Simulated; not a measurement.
# Ba2O6MoFe, r2SCAN +U: a self-consistent calculation at fixed positions

Program: an electronic-structure code (development build), plane waves with its own PAW datasets. The cell is a crystal's, with a point defect. It was generated, and needn't be a real material.

## Input

Lengths are in Å, energies in eV and positions fractional. Keys for the starting density, mixing and convergence are left out.

```yaml
crystal:
  lattice:
    - [-0.001797, 4.150724, 4.167974]
    - [4.131283, 0.004301, 4.161876]
    - [4.121851, 4.135194, 0.013733]
  atoms:
    - { symbol: Ba, position: [0.295204, 0.220007, 0.245694] }
    - { symbol: Ba, position: [0.699792, 0.819263, 0.788334] }
    - { symbol: O, position: [0.501399, 0.554855, 0.458836] }
    - { symbol: Mo, position: [0.007158, 0.016405, 0.992669] }
    - { symbol: O, position: [0.776602, 0.290567, 0.213975] }
    - { symbol: O, position: [0.217162, 0.72944, 0.247578] }
    - { symbol: Fe, position: [0.267686, 0.712287, 0.766677] }
    - { symbol: O, position: [0.747806, 0.301174, 0.728039] }
    - { symbol: O, position: [0.261631, 0.209462, 0.764012] }
    - { symbol: O, position: [0.75405, 0.714758, 0.249497] }
  symmetry: { detect: false, time_reversal: true }
kpoints:
  mp_grid: { grid: [4, 4, 4], shift: [0.5, 0.5, 0.0] }
magnetization:
  spin_polarized: true
scf:
  occupations: { method: fermi_dirac }
  lower_state_search: "off"
hamiltonian:
  pseudopotentials: { kind: paw }
  xc: r2scan
  hubbard:
    projectors: all-electron-ortho-atomic
    sites:
      - { species: Fe, l: d, u_eff: 5.12 }
      - { species: Mo, l: d, u_eff: 2.84 }
basis:
  ecutwfc: 500
```

## Result

- Free energy: -24783.5241 eV per cell, -2478.3524 eV per atom (its zero depends on the PAW datasets)
- Energy extrapolated to zero smearing: -24783.5005 eV per cell
- Valence electrons: 86
- k-points at the start of the run: 32
- Spin: collinear
- Total spin moment of the cell: about 0.1 μB

Electrons near each atom are the smooth valence density's integral over a sphere (radii in Å: Ba 1.40, O 0.95, Mo 1.40, Fe 1.40). The spheres may overlap, only waves up to 11 Å⁻¹ are summed, and the values aren't ionic charges. The spin moments are the program's own, from other spheres that don't overlap.

| Atom | Electrons | Spin moment, μB |
|---|---|---|
| Ba 1 | 7.41 | 0.00 |
| Ba 2 | 7.46 | 0.00 |
| O 3 | 5.33 | -0.91 |
| Mo 4 | 13.21 | -0.64 |
| O 5 | 5.54 | -0.09 |
| O 6 | 5.63 | -0.10 |
| Fe 7 | 15.78 | 2.40 |
| O 8 | 5.56 | -0.20 |
| O 9 | 5.71 | 0.02 |
| O 10 | 5.52 | -0.03 |

Long-wave Fourier components of the smooth valence density, as its integral over the cell times exp(-iG·r), in electrons:

| h k l | d, Å | Re | Im |
|---|---|---|---|
| 1 0 0 | 4.792 | 1.89 | -8.60 |
| 1 1 1 | 4.789 | 4.47 | 8.31 |
| 0 1 0 | 4.782 | 2.55 | 8.47 |
| 0 0 1 | 4.768 | 9.64 | 7.39 |
| 1 1 0 | 4.158 | 21.2 | -4.33 |
| 1 0 1 | 4.141 | 22.1 | -3.16 |
| 0 1 1 | 4.127 | 7.47 | 1.66 |
| 2 1 1 | 2.941 | 16.5 | -7.86 |
| 1 2 1 | 2.932 | 1.18 | -9.39 |
| 1 -1 0 | 2.927 | 1.29 | 1.56 |
| 0 1 -1 | 2.927 | 15.0 | -2.83 |
| 1 0 -1 | 2.927 | 1.82 | 1.07 |
| 1 1 2 | 2.919 | 1.77 | -1.36 |
| 2 2 1 | 2.509 | 4.26 | 7.44 |

This state isn't known to be the ground state.
